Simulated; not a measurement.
# Bi4Cl4S4F, PBE: a self-consistent calculation at fixed positions

Program: an electronic-structure code (development build), plane waves with its own PAW datasets. The cell is a crystal's, with a point defect. It was generated, and needn't be a real material.

## Input

Lengths are in Å, energies in eV and positions fractional. Keys for the starting density, mixing and convergence are left out.

```yaml
crystal:
  lattice:
    - [7.704044, -0.114017, -0.036125]
    - [-0.14615, 9.932955, 0.033104]
    - [-0.018766, 0.013416, 4.005891]
  atoms:
    - { symbol: Bi, position: [0.140474, 0.138293, 0.250447] }
    - { symbol: Bi, position: [0.8587, 0.86538, 0.751898] }
    - { symbol: Bi, position: [0.639664, 0.359927, 0.251639] }
    - { symbol: Bi, position: [0.355558, 0.634768, 0.755575] }
    - { symbol: Cl, position: [0.495751, 0.783909, 0.252414] }
    - { symbol: Cl, position: [0.49554, 0.209375, 0.743736] }
    - { symbol: Cl, position: [0.999738, 0.706054, 0.250509] }
    - { symbol: Cl, position: [0.996862, 0.292156, 0.746223] }
    - { symbol: S, position: [0.767576, 0.038316, 0.244232] }
    - { symbol: S, position: [0.229867, 0.963035, 0.75058] }
    - { symbol: S, position: [0.276253, 0.467627, 0.248011] }
    - { symbol: S, position: [0.734074, 0.539359, 0.747818] }
    - { symbol: F, position: [0.460338, 0.090548, 0.177641] }
kpoints:
  mp_grid: { grid: [3, 2, 5], shift: [0.0, 0.0, 0.5] }
magnetization:
  spin_polarized: false
scf:
  occupations: { method: fermi_dirac, width: 0.0223 }
  lower_state_search: "off"
hamiltonian:
  pseudopotentials: { kind: paw }
  xc: pbe
basis:
  ecutwfc: 420
```

## Result

- Free energy: -58323.4379 eV per cell, -4486.4183 eV per atom (its zero depends on the PAW datasets)
- Energy extrapolated to zero smearing: -58323.4285 eV per cell
- Valence electrons: 119
- k-points at the start of the run: 16
- Spin: not polarised

Electrons near each atom are the smooth valence density's integral over a sphere (radii in Å: Bi 1.40, Cl 1.28, S 1.32, F 0.96). The spheres may overlap, only waves up to 11 Å⁻¹ are summed, and the values aren't ionic charges.

| Atom | Electrons |
|---|---|
| Bi 1 | 12.57 |
| Bi 2 | 12.58 |
| Bi 3 | 12.57 |
| Bi 4 | 12.62 |
| Cl 5 | 6.23 |
| Cl 6 | 6.20 |
| Cl 7 | 6.20 |
| Cl 8 | 6.21 |
| S 9 | 5.16 |
| S 10 | 5.14 |
| S 11 | 5.23 |
| S 12 | 5.14 |
| F 13 | 6.62 |

Long-wave Fourier components of the smooth valence density, as its integral over the cell times exp(-iG·r), in electrons:

| h k l | d, Å | Re | Im |
|---|---|---|---|
| 0 1 0 | 9.930 | 5.44 | -3.95 |
| 1 0 0 | 7.701 | -6.51 | -2.05 |
| 1 -1 0 | 6.174 | 12.0 | -4.54 |
| 1 1 0 | 6.000 | 10.8 | 2.71 |
| 0 2 0 | 4.965 | -7.07 | -6.78 |
| 1 -2 0 | 4.230 | 23.8 | -6.30 |
| 1 2 0 | 4.118 | -27.8 | 4.67 |
| 0 0 1 | 4.006 | 2.74 | -5.61 |
| 2 0 0 | 3.851 | 1.72 | 3.82 |
| 0 1 1 | 3.723 | -15.1 | -5.17 |
| 0 1 -1 | 3.707 | 19.4 | 3.54 |
| 2 -1 0 | 3.626 | 29.3 | 5.21 |
| 1 0 -1 | 3.567 | -1.04 | -6.48 |
| 2 1 0 | 3.555 | -20.6 | -1.34 |

This state isn't known to be the ground state.
